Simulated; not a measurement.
# CsCrP2S7, r2SCAN: a self-consistent calculation at fixed positions

Program: an electronic-structure code (development build), plane waves with its own PAW datasets. The cell is a slab in vacuum. It was generated, and needn't be a real material.

## Input

Lengths are in Å, energies in eV and positions fractional. Keys for the starting density, mixing and convergence are left out.

```yaml
crystal:
  lattice:
    - [6.582342, 0.0, 0.0]
    - [-0.843408, 6.354597, 0.0]
    - [0.0, 0.0, 23.12413587]
  atoms:
    - { symbol: Cs, position: [0.927271, 0.124308, 0.46794961] }
    - { symbol: Cr, position: [0.540488, 0.587148, 0.61116004] }
    - { symbol: P, position: [0.015261, 0.766723, 0.6324187] }
    - { symbol: P, position: [0.393372, 0.139465, 0.58689425] }
    - { symbol: S, position: [0.696424, 0.658869, 0.40101846] }
    - { symbol: S, position: [0.398508, 0.38019, 0.53166185] }
    - { symbol: S, position: [0.892008, 0.596626, 0.56368538] }
    - { symbol: S, position: [0.486793, 0.168255, 0.3675813] }
    - { symbol: S, position: [0.182213, 0.560888, 0.38478337] }
    - { symbol: S, position: [0.498344, 0.900055, 0.54799938] }
    - { symbol: S, position: [0.07932, 0.082044, 0.61065469] }
kpoints:
  mp_grid: { grid: [3, 3, 1], shift: [0.0, 0.0, 0.0] }
magnetization:
  spin_polarized: false
scf:
  occupations: { method: gaussian, width: 0.0243 }
  lower_state_search: "off"
hamiltonian:
  pseudopotentials: { kind: paw }
  xc: r2scan
efield:
  axis: 3
  dipole_correction: true
  amplitude: 0.082
basis:
  ecutwfc: 500
```

## Result

- Free energy: -16919.5551 eV per cell, -1538.1414 eV per atom (its zero depends on the PAW datasets)
- Energy extrapolated to zero smearing: -16919.5523 eV per cell
- Valence electrons: 75
- k-points at the start of the run: 5
- Spin: not polarised

Electrons near each atom are the smooth valence density's integral over a sphere (radii in Å: Cs 1.40, Cr 1.40, P 1.39, S 1.32). The spheres may overlap, only waves up to 11 Å⁻¹ are summed, and the values aren't ionic charges.

| Atom | Electrons |
|---|---|
| Cs 1 | 6.68 |
| Cr 2 | 12.84 |
| P 3 | 4.77 |
| P 4 | 5.30 |
| S 5 | 4.74 |
| S 6 | 5.45 |
| S 7 | 5.36 |
| S 8 | 4.72 |
| S 9 | 4.73 |
| S 10 | 5.45 |
| S 11 | 5.55 |

Long-wave Fourier components of the smooth valence density, as its integral over the cell times exp(-iG·r), in electrons:

| h k l | d, Å | Re | Im |
|---|---|---|---|
| 0 0 1 | 23.124 | -61.4 | 10.5 |
| 0 0 2 | 11.562 | 28.4 | -17.1 |
| 0 0 3 | 7.708 | 5.81 | 17.9 |
| 1 0 0 | 6.525 | -10.3 | 0.81 |
| 0 1 0 | 6.355 | -7.21 | 4.26 |
| 1 0 1 | 6.280 | 8.55 | -3.45 |
| 1 0 -1 | 6.280 | 7.72 | 0.92 |
| 0 1 1 | 6.127 | -0.32 | -4.13 |
| 0 1 -1 | 6.127 | 10.9 | -0.86 |
| 0 0 4 | 5.781 | -25.3 | -13.2 |
| 1 0 2 | 5.683 | -3.75 | 7.82 |
| 1 0 -2 | 5.683 | -1.41 | -3.65 |
| 0 1 2 | 5.569 | 7.24 | 1.01 |
| 0 1 -2 | 5.569 | -7.89 | -4.73 |

This state isn't known to be the ground state.
